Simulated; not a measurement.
# Ca4Au4Pb2, a composed functional: a self-consistent calculation at fixed positions

Program: an electronic-structure code (development build), plane waves with its own PAW datasets. The cell is disordered. It was generated, and needn't be a real material.

## Input

Lengths are in Å, energies in eV and positions fractional. Keys for the starting density, mixing and convergence are left out.

```yaml
crystal:
  lattice:
    - [6.339187, -1.133866, -0.031651]
    - [-0.541849, 6.731906, 0.179781]
    - [-0.47577, 1.077677, 6.123738]
  atoms:
    - { symbol: Ca, position: [0.701273, 0.1788, 0.875435] }
    - { symbol: Ca, position: [0.003673, 0.980535, 0.647231] }
    - { symbol: Ca, position: [0.755833, 0.782846, 0.233863] }
    - { symbol: Ca, position: [0.451548, 0.936198, 0.507676] }
    - { symbol: Au, position: [0.089552, 0.554231, 0.780098] }
    - { symbol: Au, position: [0.436999, 0.377415, 0.326478] }
    - { symbol: Au, position: [0.151302, 0.185993, 0.03692] }
    - { symbol: Au, position: [0.486899, 0.513664, 0.717559] }
    - { symbol: Pb, position: [0.902068, 0.386707, 0.25683] }
    - { symbol: Pb, position: [0.201276, 0.776786, 0.1196] }
kpoints:
  mp_grid: { grid: [3, 3, 3], shift: [0.0, 0.0, 0.0] }
magnetization:
  spin_polarized: false
scf:
  occupations: { method: cold, width: 0.1598 }
  lower_state_search: "off"
hamiltonian:
  pseudopotentials: { kind: paw }
  xc: { exchange: { rpbe: 0.78, slater: 0.22 }, correlation: pbe }
basis:
  ecutwfc: 420
```

## Result

- Free energy: -83193.1884 eV per cell, -8319.3188 eV per atom (its zero depends on the PAW datasets)
- Energy extrapolated to zero smearing: -83193.1890 eV per cell
- Valence electrons: 144
- k-points at the start of the run: 14
- Spin: not polarised

Electrons near each atom are the smooth valence density's integral over a sphere (radii in Å: Ca 1.40, Au 1.40, Pb 1.40). The spheres may overlap, only waves up to 11 Å⁻¹ are summed, and the values aren't ionic charges.

| Atom | Electrons |
|---|---|
| Ca 1 | 8.53 |
| Ca 2 | 8.49 |
| Ca 3 | 8.51 |
| Ca 4 | 8.53 |
| Au 5 | 17.85 |
| Au 6 | 17.82 |
| Au 7 | 17.90 |
| Au 8 | 17.79 |
| Pb 9 | 12.10 |
| Pb 10 | 12.20 |

Long-wave Fourier components of the smooth valence density, as its integral over the cell times exp(-iG·r), in electrons:

| h k l | d, Å | Re | Im |
|---|---|---|---|
| 0 1 0 | 6.423 | -24.1 | -11.3 |
| 1 0 0 | 6.216 | 3.09 | -21.4 |
| 0 0 1 | 6.093 | 9.86 | -0.95 |
| 1 -1 0 | 5.118 | 9.82 | 1.83 |
| 0 1 1 | 4.891 | -3.66 | -15.2 |
| 1 0 -1 | 4.492 | 20.6 | -11.5 |
| 1 -1 -1 | 4.365 | 5.22 | 9.14 |
| 1 0 1 | 4.223 | 25.7 | -8.34 |
| 0 1 -1 | 4.064 | 11.6 | -0.30 |
| 1 1 0 | 4.014 | 11.0 | 6.64 |
| 1 -1 1 | 3.586 | -14.3 | -2.87 |
| 1 1 1 | 3.474 | -14.5 | 5.42 |
| 1 1 -1 | 3.242 | 7.49 | -17.8 |
| 0 2 0 | 3.211 | 7.82 | 7.37 |

This state isn't known to be the ground state.
